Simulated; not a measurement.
# Zn13Fe, a composed functional: a self-consistent calculation at fixed positions

Program: an electronic-structure code (development build), plane waves with its own PAW datasets. The cell is disordered. It was generated, and needn't be a real material.

## Input

Lengths are in Å, energies in eV and positions fractional. Keys for the starting density, mixing and convergence are left out.

```yaml
crystal:
  lattice:
    - [6.118266, -0.348902, 0.572406]
    - [-1.139361, 5.170623, 0.406123]
    - [-0.026486, 0.779888, 7.35593]
  atoms:
    - { symbol: Zn, position: [0.14431, 0.356583, 0.059478] }
    - { symbol: Fe, position: [0.988429, 0.209902, 0.58343] }
    - { symbol: Zn, position: [0.921726, 0.868487, 0.16292] }
    - { symbol: Zn, position: [0.762019, 0.613736, 0.552317] }
    - { symbol: Zn, position: [0.459496, 0.062319, 0.148987] }
    - { symbol: Zn, position: [0.813171, 0.366165, 0.286205] }
    - { symbol: Zn, position: [0.309613, 0.526329, 0.717625] }
    - { symbol: Zn, position: [0.540924, 0.641441, 0.072835] }
    - { symbol: Zn, position: [0.417667, 0.383688, 0.409876] }
    - { symbol: Zn, position: [0.166627, 0.699304, 0.390981] }
    - { symbol: Zn, position: [0.886229, 0.588234, 0.883268] }
    - { symbol: Zn, position: [0.534371, 0.953372, 0.491676] }
    - { symbol: Zn, position: [0.621272, 0.182109, 0.801534] }
    - { symbol: Zn, position: [0.189647, 0.026506, 0.856041] }
kpoints:
  mp_grid: { grid: [3, 4, 3], shift: [0.0, 0.0, 0.0] }
magnetization:
  spin_polarized: false
scf:
  occupations: { method: tetrahedron }
  lower_state_search: "off"
hamiltonian:
  pseudopotentials: { kind: paw }
  xc: { exchange: r2scan, correlation: pbesol }
basis:
  ecutwfc: 500
```

## Result

- Free energy: -47782.7559 eV per cell, -3413.0540 eV per atom (its zero depends on the PAW datasets)
- Valence electrons: 172
- k-points at the start of the run: 19
- Spin: not polarised

Electrons near each atom are the smooth valence density's integral over a sphere (radii in Å: Zn 1.40, Fe 1.40). The spheres may overlap, only waves up to 11 Å⁻¹ are summed, and the values aren't ionic charges.

| Atom | Electrons |
|---|---|
| Zn 1 | 11.39 |
| Fe 2 | 15.39 |
| Zn 3 | 11.33 |
| Zn 4 | 11.39 |
| Zn 5 | 11.29 |
| Zn 6 | 11.46 |
| Zn 7 | 11.33 |
| Zn 8 | 11.34 |
| Zn 9 | 11.42 |
| Zn 10 | 11.42 |
| Zn 11 | 11.32 |
| Zn 12 | 11.39 |
| Zn 13 | 11.30 |
| Zn 14 | 11.33 |

Long-wave Fourier components of the smooth valence density, as its integral over the cell times exp(-iG·r), in electrons:

| h k l | d, Å | Re | Im |
|---|---|---|---|
| 0 0 1 | 7.209 | -5.98 | -3.12 |
| 1 0 0 | 5.885 | 0.73 | 0.47 |
| 0 1 0 | 5.012 | -13.2 | -9.04 |
| 1 0 1 | 4.899 | 5.28 | 0.60 |
| 0 1 1 | 4.590 | 14.1 | 2.57 |
| 1 -1 0 | 4.491 | -2.96 | -2.89 |
| 1 0 -1 | 4.281 | -0.83 | -9.51 |
| 1 -1 -1 | 3.963 | 13.1 | -13.7 |
| 0 1 -1 | 3.763 | -2.65 | 3.57 |
| 1 -1 1 | 3.678 | 5.45 | -7.65 |
| 0 0 2 | 3.604 | 8.63 | -4.64 |
| 1 1 0 | 3.375 | -10.1 | -3.78 |
| 1 1 1 | 3.352 | -5.01 | -0.20 |
| 1 0 2 | 3.280 | 5.93 | -2.43 |

This state isn't known to be the ground state.
